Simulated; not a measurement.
# Rb2O8Au2, PBE: a self-consistent calculation at fixed positions

Program: an electronic-structure code (development build), plane waves with its own PAW datasets. The cell is a known structure type with other elements put in, then strained and with its atoms displaced. It was generated, and needn't be a real material.

## Input

Lengths are in Å, energies in eV and positions fractional. Keys for the starting density, mixing and convergence are left out.

```yaml
crystal:
  lattice:
    - [-0.030821, 5.922658, -0.084869]
    - [5.660589, -0.030821, -0.026333]
    - [2.840131, 3.027285, -5.666806]
  atoms:
    - { symbol: Rb, position: [0.255663, 0.2663, 0.487172] }
    - { symbol: Rb, position: [0.748588, 0.753093, 0.49802] }
    - { symbol: O, position: [0.779492, 0.286551, 0.761025] }
    - { symbol: O, position: [0.288091, 0.453737, 0.755085] }
    - { symbol: O, position: [0.441592, 0.95315, 0.765934] }
    - { symbol: O, position: [0.954998, 0.77992, 0.764489] }
    - { symbol: O, position: [0.716224, 0.538873, 0.23589] }
    - { symbol: O, position: [0.222964, 0.725367, 0.23172] }
    - { symbol: O, position: [0.042067, 0.219137, 0.247539] }
    - { symbol: O, position: [0.546718, 0.042665, 0.23399] }
    - { symbol: Au, position: [0.49249, 0.015077, 0.991988] }
    - { symbol: Au, position: [0.004159, 0.506087, 0.990957] }
kpoints:
  mp_grid: { grid: [4, 4, 3], shift: [0.5, 0.5, 0.5] }
magnetization:
  spin_polarized: false
scf:
  occupations: { method: fermi_dirac }
  lower_state_search: "off"
hamiltonian:
  pseudopotentials: { kind: paw }
  xc: pbe
basis:
  ecutwfc: 420
```

## Result

- Free energy: -37349.6660 eV per cell, -3112.4722 eV per atom (its zero depends on the PAW datasets)
- Energy extrapolated to zero smearing: -37349.3233 eV per cell
- Valence electrons: 104
- k-points at the start of the run: 24
- Spin: not polarised

Electrons near each atom are the smooth valence density's integral over a sphere (radii in Å: Rb 1.40, O 0.95, Au 1.40). The spheres may overlap, only waves up to 11 Å⁻¹ are summed, and the values aren't ionic charges.

| Atom | Electrons |
|---|---|
| Rb 1 | 7.57 |
| Rb 2 | 7.56 |
| O 3 | 5.54 |
| O 4 | 5.49 |
| O 5 | 5.49 |
| O 6 | 5.52 |
| O 7 | 5.49 |
| O 8 | 5.53 |
| O 9 | 5.44 |
| O 10 | 5.47 |
| Au 11 | 18.70 |
| Au 12 | 18.51 |

Long-wave Fourier components of the smooth valence density, as its integral over the cell times exp(-iG·r), in electrons:

| h k l | d, Å | Re | Im |
|---|---|---|---|
| 0 0 1 | 5.609 | 21.4 | 1.08 |
| 1 0 1 | 5.300 | -0.01 | -0.90 |
| 1 0 0 | 5.175 | -0.60 | -1.41 |
| 0 1 1 | 5.073 | 0.23 | -0.67 |
| 0 1 0 | 5.034 | -0.65 | -0.88 |
| 1 -1 0 | 4.114 | -27.6 | -2.30 |
| 1 1 1 | 4.069 | -27.5 | -0.23 |
| 1 -1 1 | 3.338 | -34.6 | -4.35 |
| 1 1 2 | 3.336 | -34.6 | -1.05 |
| 1 -1 -1 | 3.296 | -35.9 | -1.53 |
| 1 1 0 | 3.253 | -33.6 | 1.26 |
| 1 0 2 | 3.204 | 0.46 | 0.26 |
| 0 1 2 | 3.134 | 0.82 | -0.02 |
| 1 0 -1 | 3.121 | -0.32 | -0.87 |

This state isn't known to be the ground state.
